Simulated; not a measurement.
# Pt6Dy3Si6, r2SCAN: a self-consistent calculation at fixed positions

Program: an electronic-structure code (development build), plane waves with its own PAW datasets. The cell is a slab in vacuum. It was generated, and needn't be a real material.

## Input

Lengths are in Å, energies in eV and positions fractional. Keys for the starting density, mixing and convergence are left out.

```yaml
crystal:
  lattice:
    - [4.153801, 0.0, 0.0]
    - [-2.04756, 5.310217, 0.0]
    - [0.0, 0.0, 19.244601]
  atoms:
    - { symbol: Pt, position: [0.821973, 0.704164, 0.121274] }
    - { symbol: Pt, position: [0.05995, 0.997567, 0.315347] }
    - { symbol: Pt, position: [0.158287, 0.25657, 0.531425] }
    - { symbol: Pt, position: [0.287788, 0.534684, 0.025995] }
    - { symbol: Pt, position: [0.369321, 0.869273, 0.226036] }
    - { symbol: Pt, position: [0.557676, 0.142886, 0.42541] }
    - { symbol: Dy, position: [0.112767, 0.247335, 0.17648] }
    - { symbol: Dy, position: [0.292012, 0.583946, 0.379922] }
    - { symbol: Dy, position: [0.443952, 0.917021, 0.570774] }
    - { symbol: Si, position: [0.654308, 0.333024, 0.043775] }
    - { symbol: Si, position: [0.868489, 0.660677, 0.250692] }
    - { symbol: Si, position: [0.973532, 0.904085, 0.445145] }
    - { symbol: Si, position: [0.491951, 0.922342, 0.096467] }
    - { symbol: Si, position: [0.596129, 0.215727, 0.293407] }
    - { symbol: Si, position: [0.785805, 0.519546, 0.492201] }
kpoints:
  mp_grid: { grid: [5, 4, 1], shift: [0.5, 0.5, 0.0] }
magnetization:
  spin_polarized: false
scf:
  occupations: { method: fermi_dirac }
hamiltonian:
  pseudopotentials: { kind: paw }
  xc: r2scan
basis:
  ecutwfc: 500
```

## Result

- Free energy: -110903.3988 eV per cell, -7393.5599 eV per atom (its zero depends on the PAW datasets)
- Energy extrapolated to zero smearing: -110902.8895 eV per cell
- Valence electrons: 192
- k-points at the start of the run: 10
- Spin: not polarised

Electrons near each atom are the smooth valence density's integral over a sphere (radii in Å: Pt 1.40, Dy 1.40, Si 1.40). The spheres may overlap, only waves up to 11 Å⁻¹ are summed, and the values aren't ionic charges.

| Atom | Electrons |
|---|---|
| Pt 1 | 17.27 |
| Pt 2 | 17.66 |
| Pt 3 | 17.09 |
| Pt 4 | 17.11 |
| Pt 5 | 17.70 |
| Pt 6 | 17.29 |
| Dy 7 | 17.85 |
| Dy 8 | 17.85 |
| Dy 9 | 17.82 |
| Si 10 | 3.66 |
| Si 11 | 4.58 |
| Si 12 | 3.90 |
| Si 13 | 3.85 |
| Si 14 | 4.16 |
| Si 15 | 3.64 |

Long-wave Fourier components of the smooth valence density, as its integral over the cell times exp(-iG·r), in electrons:

| h k l | d, Å | Re | Im |
|---|---|---|---|
| 0 0 1 | 19.245 | -32.3 | -88.6 |
| 0 0 2 | 9.622 | 20.7 | -19.4 |
| 0 0 3 | 6.415 | -15.6 | -2.89 |
| 0 1 0 | 5.310 | 15.1 | 2.30 |
| 0 1 1 | 5.119 | -23.9 | 9.34 |
| 0 1 -1 | 5.119 | -38.0 | 25.3 |
| 0 0 4 | 4.811 | -3.99 | -14.6 |
| 0 1 2 | 4.649 | -13.7 | -12.5 |
| 0 1 -2 | 4.649 | -27.2 | -10.6 |
| 0 1 3 | 4.090 | -11.7 | 50.3 |
| 0 1 -3 | 4.090 | -14.0 | -16.3 |
| 1 0 0 | 3.876 | -6.33 | -44.7 |
| 1 -1 0 | 3.861 | -1.73 | 21.2 |
| 0 0 5 | 3.849 | 24.8 | 20.5 |

This state isn't known to be the ground state.
